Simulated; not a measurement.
# HfF6Rb2, r2SCAN: a self-consistent calculation at fixed positions

Program: an electronic-structure code (development build), plane waves with its own PAW datasets. The cell is strained, with displaced atoms. It was generated, and needn't be a real material.

## Input

Lengths are in Å, energies in eV and positions fractional. Keys for the starting density, mixing and convergence are left out.

```yaml
crystal:
  lattice:
    - [6.053053, 0.000912, 0.002358]
    - [-3.025737, 5.239555, -0.001435]
    - [0.001851, -0.000232, 4.746693]
  atoms:
    - { symbol: Hf, position: [0.988856, 0.990015, 0.98528] }
    - { symbol: F, position: [0.198706, 0.839328, 0.205639] }
    - { symbol: F, position: [0.163084, 0.331188, 0.182771] }
    - { symbol: F, position: [0.691517, 0.847412, 0.216902] }
    - { symbol: F, position: [0.818367, 0.190224, 0.775608] }
    - { symbol: F, position: [0.338662, 0.189844, 0.835951] }
    - { symbol: F, position: [0.815177, 0.640151, 0.813681] }
    - { symbol: Rb, position: [0.313571, 0.655212, 0.704619] }
    - { symbol: Rb, position: [0.660341, 0.33873, 0.288222] }
kpoints:
  mp_grid: { grid: [4, 4, 4], shift: [0.0, 0.0, 0.5] }
magnetization:
  spin_polarized: false
scf:
  occupations: { method: gaussian, width: 0.0996 }
  lower_state_search: "off"
hamiltonian:
  pseudopotentials: { kind: paw }
  xc: r2scan
basis:
  ecutwfc: 500
```

## Result

- Free energy: -27162.2198 eV per cell, -3018.0244 eV per atom (its zero depends on the PAW datasets)
- Energy extrapolated to zero smearing: -27162.2198 eV per cell
- Valence electrons: 86
- k-points at the start of the run: 32
- Spin: not polarised

Electrons near each atom are the smooth valence density's integral over a sphere (radii in Å: Hf 1.40, F 0.96, Rb 1.40). The spheres may overlap, only waves up to 11 Å⁻¹ are summed, and the values aren't ionic charges.

| Atom | Electrons |
|---|---|
| Hf 1 | 24.40 |
| F 2 | 6.72 |
| F 3 | 6.77 |
| F 4 | 6.80 |
| F 5 | 6.72 |
| F 6 | 6.79 |
| F 7 | 6.76 |
| Rb 8 | 7.47 |
| Rb 9 | 7.48 |

Long-wave Fourier components of the smooth valence density, as its integral over the cell times exp(-iG·r), in electrons:

| h k l | d, Å | Re | Im |
|---|---|---|---|
| 1 0 0 | 5.242 | 20.7 | 1.70 |
| 1 -1 0 | 5.241 | 20.3 | -0.57 |
| 0 1 0 | 5.240 | 19.3 | -0.80 |
| 0 0 1 | 4.747 | 30.6 | 1.29 |
| 1 0 1 | 3.520 | 18.7 | 1.30 |
| 1 -1 1 | 3.519 | 24.6 | -1.55 |
| 0 1 -1 | 3.518 | 17.9 | 0.92 |
| 0 1 1 | 3.518 | 23.3 | -2.22 |
| 1 0 -1 | 3.518 | 23.3 | -2.33 |
| 1 -1 -1 | 3.517 | 21.7 | -2.33 |
| 2 -1 0 | 3.026 | 15.3 | 4.05 |
| 1 1 0 | 3.026 | 14.7 | 2.12 |
| 1 -2 0 | 3.025 | 15.0 | 0.76 |
| 2 0 0 | 2.621 | -7.60 | 2.76 |

This state isn't known to be the ground state.
